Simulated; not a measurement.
# F6Sb2Zr, r2SCAN: a self-consistent calculation at fixed positions

Program: an electronic-structure code (development build), plane waves with its own PAW datasets. The cell is a known structure type with other elements put in, at an estimated volume. It was generated, and needn't be a real material.

## Input

Lengths are in Å, energies in eV and positions fractional. Keys for the starting density, mixing and convergence are left out.

```yaml
crystal:
  lattice:
    - [5.430705, 0.0, 0.0]
    - [-2.715353, 4.703133, 0.0]
    - [0.0, 0.0, 5.081744]
  atoms:
    - { symbol: F, position: [0.333, 0.0, 0.24] }
    - { symbol: F, position: [0.0, 0.333, 0.24] }
    - { symbol: F, position: [0.667, 0.667, 0.24] }
    - { symbol: F, position: [0.0, 0.667, 0.76] }
    - { symbol: F, position: [0.667, 0.0, 0.76] }
    - { symbol: F, position: [0.333, 0.333, 0.76] }
    - { symbol: Sb, position: [0.3333, 0.6667, 0.5] }
    - { symbol: Sb, position: [0.6667, 0.3333, 0.5] }
    - { symbol: Zr, position: [0.0, 0.0, 0.0] }
kpoints:
  mp_grid: { grid: [4, 4, 4], shift: [0.0, 0.0, 0.5] }
magnetization:
  spin_polarized: false
scf:
  occupations: { method: fermi_dirac }
  lower_state_search: "off"
hamiltonian:
  pseudopotentials: { kind: paw }
  xc: r2scan
basis:
  ecutwfc: 500
```

## Result

- Free energy: -22049.4962 eV per cell, -2449.9440 eV per atom (its zero depends on the PAW datasets)
- Energy extrapolated to zero smearing: -22049.3619 eV per cell
- Valence electrons: 84
- k-points at the start of the run: 20
- Spin: not polarised

Electrons near each atom are the smooth valence density's integral over a sphere (radii in Å: F 0.96, Sb 1.40, Zr 1.40). The spheres may overlap, only waves up to 11 Å⁻¹ are summed, and the values aren't ionic charges.

| Atom | Electrons |
|---|---|
| F 1 | 6.78 |
| F 2 | 6.78 |
| F 3 | 6.78 |
| F 4 | 6.78 |
| F 5 | 6.78 |
| F 6 | 6.78 |
| Sb 7 | 13.11 |
| Sb 8 | 13.11 |
| Zr 9 | 9.98 |

Long-wave Fourier components of the smooth valence density, as its integral over the cell times exp(-iG·r), in electrons:

| h k l | d, Å | Re | Im |
|---|---|---|---|
| 0 0 1 | 5.082 | -12.8 | 0.00 |
| 1 0 0 | 4.703 | -3.12 | 0.00 |
| 0 1 0 | 4.703 | -3.12 | 0.00 |
| 1 -1 0 | 4.703 | -3.14 | 0.00 |
| 0 1 1 | 3.452 | 16.6 | 0.00 |
| 0 1 -1 | 3.452 | 16.6 | 0.00 |
| 1 0 1 | 3.452 | 16.6 | 0.00 |
| 1 0 -1 | 3.452 | 16.6 | 0.00 |
| 1 -1 1 | 3.452 | 16.6 | 0.00 |
| 1 -1 -1 | 3.452 | 16.6 | 0.00 |
| 1 1 0 | 2.715 | 5.74 | 0.00 |
| 2 -1 0 | 2.715 | 5.74 | 0.00 |
| 1 -2 0 | 2.715 | 5.74 | 0.00 |
| 0 0 2 | 2.541 | -8.83 | 0.00 |

This state isn't known to be the ground state.
